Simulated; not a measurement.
# PrN, a composed functional: a self-consistent calculation at fixed positions

Program: an electronic-structure code (development build), plane waves with its own PAW datasets. The cell is a known structure type with other elements put in, at an estimated volume. It was generated, and needn't be a real material.

## Input

Lengths are in Å, energies in eV and positions fractional. Keys for the starting density, mixing and convergence are left out.

```yaml
crystal:
  lattice:
    - [0.0, 2.524466, 2.524466]
    - [2.524466, 0.0, 2.524466]
    - [2.524466, 2.524466, 0.0]
  atoms:
    - { symbol: Pr, position: [0.0, 0.0, 0.0], spin: 2.0 }
    - { symbol: "N", position: [0.5, 0.5, 0.5], spin: 0.0 }
kpoints:
  mp_grid: { grid: [6, 6, 6], shift: [0, 0, 0] }
magnetization:
  spin_polarized: true
scf:
  occupations: { method: gaussian, width: 0.0414 }
hamiltonian:
  pseudopotentials: { kind: paw }
  xc: { exchange: pbe, correlation: pbe, exx: { coeff: 0.199 } }
basis:
  ecutwfc: 420
```

## Result

- Free energy: -7322.7187 eV per cell, -3661.3593 eV per atom (its zero depends on the PAW datasets)
- Energy extrapolated to zero smearing: -7322.7187 eV per cell
- Valence electrons: 18
- k-points at the start of the run: 16
- Spin: collinear
- Total spin moment of the cell: about 2.0 μB

Electrons near each atom are the smooth valence density's integral over a sphere (radii in Å: Pr 1.40, N 1.02). The spheres may overlap, only waves up to 11 Å⁻¹ are summed, and the values aren't ionic charges. The spin moments are the program's own, from other spheres that don't overlap.

| Atom | Electrons | Spin moment, μB |
|---|---|---|
| Pr 1 | 10.52 | 1.91 |
| N 2 | 4.85 | -0.09 |

Long-wave Fourier components of the smooth valence density, as its integral over the cell times exp(-iG·r), in electrons:

| h k l | d, Å | Re | Im |
|---|---|---|---|
| 0 0 1 | 2.915 | 1.97 | 0.00 |
| 0 1 0 | 2.915 | 1.93 | 0.00 |
| 1 0 0 | 2.915 | 1.93 | 0.00 |
| 1 1 1 | 2.915 | 1.93 | 0.00 |
| 0 1 1 | 2.525 | 7.25 | 0.00 |
| 1 0 1 | 2.525 | 7.25 | 0.00 |
| 1 1 0 | 2.525 | 7.25 | 0.00 |
| 0 1 -1 | 1.785 | 3.17 | 0.00 |
| 1 0 -1 | 1.785 | 3.17 | 0.00 |
| 1 1 2 | 1.785 | 3.17 | 0.00 |
| 1 2 1 | 1.785 | 3.14 | 0.00 |
| 1 -1 0 | 1.785 | 3.14 | 0.00 |
| 2 1 1 | 1.785 | 3.14 | 0.00 |
| 0 1 2 | 1.522 | -0.34 | 0.00 |

This state isn't known to be the ground state. An open f shell has many self-consistent states, and a run often ends in a higher one.
